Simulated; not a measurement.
# CoCsF3, a composed functional: a self-consistent calculation at fixed positions

Program: an electronic-structure code (development build), plane waves with its own PAW datasets. The cell is a known structure type with other elements put in, at an estimated volume. It was generated, and needn't be a real material.

## Input

Lengths are in Å, energies in eV and positions fractional. Keys for the starting density, mixing and convergence are left out.

```yaml
crystal:
  lattice:
    - [4.340298, 0.0, 0.0]
    - [0.0, 4.340298, 0.0]
    - [0.0, 0.0, 4.340298]
  atoms:
    - { symbol: Co, position: [0.0, 0.0, 0.0], spin: 3.0 }
    - { symbol: Cs, position: [0.5, 0.5, 0.5] }
    - { symbol: F, position: [0.5, 0.0, 0.0] }
    - { symbol: F, position: [0.0, 0.5, 0.0] }
    - { symbol: F, position: [0.0, 0.0, 0.5] }
kpoints:
  mp_grid: { grid: [4, 4, 4], shift: [0, 0, 0] }
magnetization:
  spin_polarized: true
scf:
  occupations: { method: fermi_dirac }
hamiltonian:
  pseudopotentials: { kind: paw }
  xc:
    exchange: pbe
    correlation: pbe
    exx: { coeff: 0.488, omega: 0.19 }
basis:
  ecutwfc: 420
```

## Result

- Free energy: -13233.5448 eV per cell, -2646.7090 eV per atom (its zero depends on the PAW datasets)
- Energy extrapolated to zero smearing: -13233.5448 eV per cell
- Valence electrons: 47
- k-points at the start of the run: 10
- Spin: collinear
- Total spin moment of the cell: about 3.0 μB

Electrons near each atom are the smooth valence density's integral over a sphere (radii in Å: Co 1.39, Cs 1.40, F 0.96). The spheres may overlap, only waves up to 11 Å⁻¹ are summed, and the values aren't ionic charges. The spin moments are the program's own, from other spheres that don't overlap.

| Atom | Electrons | Spin moment, μB |
|---|---|---|
| Co 1 | 15.77 | 2.78 |
| Cs 2 | 6.76 | 0.00 |
| F 3 | 6.78 | 0.03 |
| F 4 | 6.78 | 0.03 |
| F 5 | 6.78 | 0.03 |

Long-wave Fourier components of the smooth valence density, as the integral over the cell of the density times exp(-iG·r), in electrons:

| h k l | d, Å | Re | Im |
|---|---|---|---|
| 0 0 1 | 4.340 | 15.3 | 0.00 |
| 0 1 0 | 4.340 | 15.3 | 0.00 |
| 1 0 0 | 4.340 | 15.3 | 0.00 |
| 0 1 1 | 3.069 | 9.95 | 0.00 |
| 0 1 -1 | 3.069 | 9.99 | 0.00 |
| 1 0 1 | 3.069 | 9.99 | 0.00 |
| 1 0 -1 | 3.069 | 9.95 | 0.00 |
| 1 1 0 | 3.069 | 9.95 | 0.00 |
| 1 -1 0 | 3.069 | 9.99 | 0.00 |
| 1 1 1 | 2.506 | -5.51 | 0.00 |
| 1 1 -1 | 2.506 | -5.51 | 0.00 |
| 1 -1 1 | 2.506 | -5.48 | 0.00 |
| 1 -1 -1 | 2.506 | -5.51 | 0.00 |
| 0 0 2 | 2.170 | 24.5 | 0.00 |

This state isn't known to be the ground state. A hybrid can settle in a wrong state on a partly filled d or f shell, so these values are doubtful.
